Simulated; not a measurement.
# I4C2H4, r2SCAN: a self-consistent calculation at fixed positions

Program: an electronic-structure code (development build), plane waves with its own PAW datasets. The cell is a known structure type with other elements put in, at an estimated volume, with no exact symmetry. It was generated, and needn't be a real material.

## Input

Lengths are in Å, energies in eV and positions fractional. Keys for the starting density, mixing and convergence are left out.

```yaml
crystal:
  lattice:
    - [-0.01473256, -6.51959799, 2.36568852]
    - [3.66662498, 0.01193518, 2.37561849]
    - [-3.66932929, 0.00408631, 7.13103687]
  atoms:
    - { symbol: I, position: [0.727057, 0.709064, 0.689985] }
    - { symbol: I, position: [0.727504, 0.199488, 0.197538] }
    - { symbol: I, position: [0.274373, 0.051442, 0.056727] }
    - { symbol: I, position: [0.271702, 0.548191, 0.55841] }
    - { symbol: C, position: [0.994617, 0.489555, 0.505666] }
    - { symbol: C, position: [0.004873, 0.001886, 0.996687] }
    - { symbol: H, position: [0.002606, 0.607266, 0.370541] }
    - { symbol: H, position: [0.007774, 0.099703, 0.883391] }
    - { symbol: H, position: [0.000948, 0.25747, 0.495733] }
    - { symbol: H, position: [0.998447, 0.772995, 0.984938] }
kpoints:
  mp_grid: { grid: [3, 4, 3], shift: [0.0, 0.0, 0.5] }
magnetization:
  spin_polarized: false
scf:
  occupations: { method: fermi_dirac }
  lower_state_search: "off"
hamiltonian:
  pseudopotentials: { kind: paw }
  xc: r2scan
basis:
  ecutwfc: 500
```

## Result

- Free energy: -30677.8506 eV per cell, -3067.7851 eV per atom (its zero depends on the PAW datasets)
- Energy extrapolated to zero smearing: -30677.8506 eV per cell
- Valence electrons: 80
- k-points at the start of the run: 19
- Spin: not polarised

Electrons near each atom are the smooth valence density's integral over a sphere (radii in Å: I 1.40, C 1.06, H 0.66). The spheres may overlap, only waves up to 11 Å⁻¹ are summed, and the values aren't ionic charges.

| Atom | Electrons |
|---|---|
| I 1 | 15.12 |
| I 2 | 15.08 |
| I 3 | 15.13 |
| I 4 | 15.11 |
| C 5 | 4.19 |
| C 6 | 4.36 |
| H 7 | 0.81 |
| H 8 | 1.06 |
| H 9 | 0.97 |
| H 10 | 0.96 |

Long-wave Fourier components of the smooth valence density, as its integral over the cell times exp(-iG·r), in electrons:

| h k l | d, Å | Re | Im |
|---|---|---|---|
| 0 0 1 | 7.632 | -0.57 | 0.10 |
| 1 0 0 | 6.524 | 1.95 | -0.04 |
| 1 0 1 | 5.879 | 0.35 | -0.62 |
| 1 0 -1 | 4.369 | -0.44 | -1.02 |
| 0 1 0 | 4.292 | 0.76 | -0.24 |
| 1 1 0 | 3.880 | -0.58 | 0.42 |
| 0 1 1 | 3.819 | 6.57 | -27.6 |
| 0 0 2 | 3.816 | 6.84 | -29.9 |
| 1 0 2 | 3.815 | 6.80 | -29.8 |
| 1 1 1 | 3.808 | 6.50 | -31.6 |
| 0 1 -1 | 3.667 | 52.4 | -0.21 |
| 2 0 1 | 3.377 | 0.72 | 0.36 |
| 1 -1 0 | 3.349 | 0.29 | 0.72 |
| 2 0 0 | 3.262 | -34.1 | 0.05 |

This state isn't known to be the ground state.
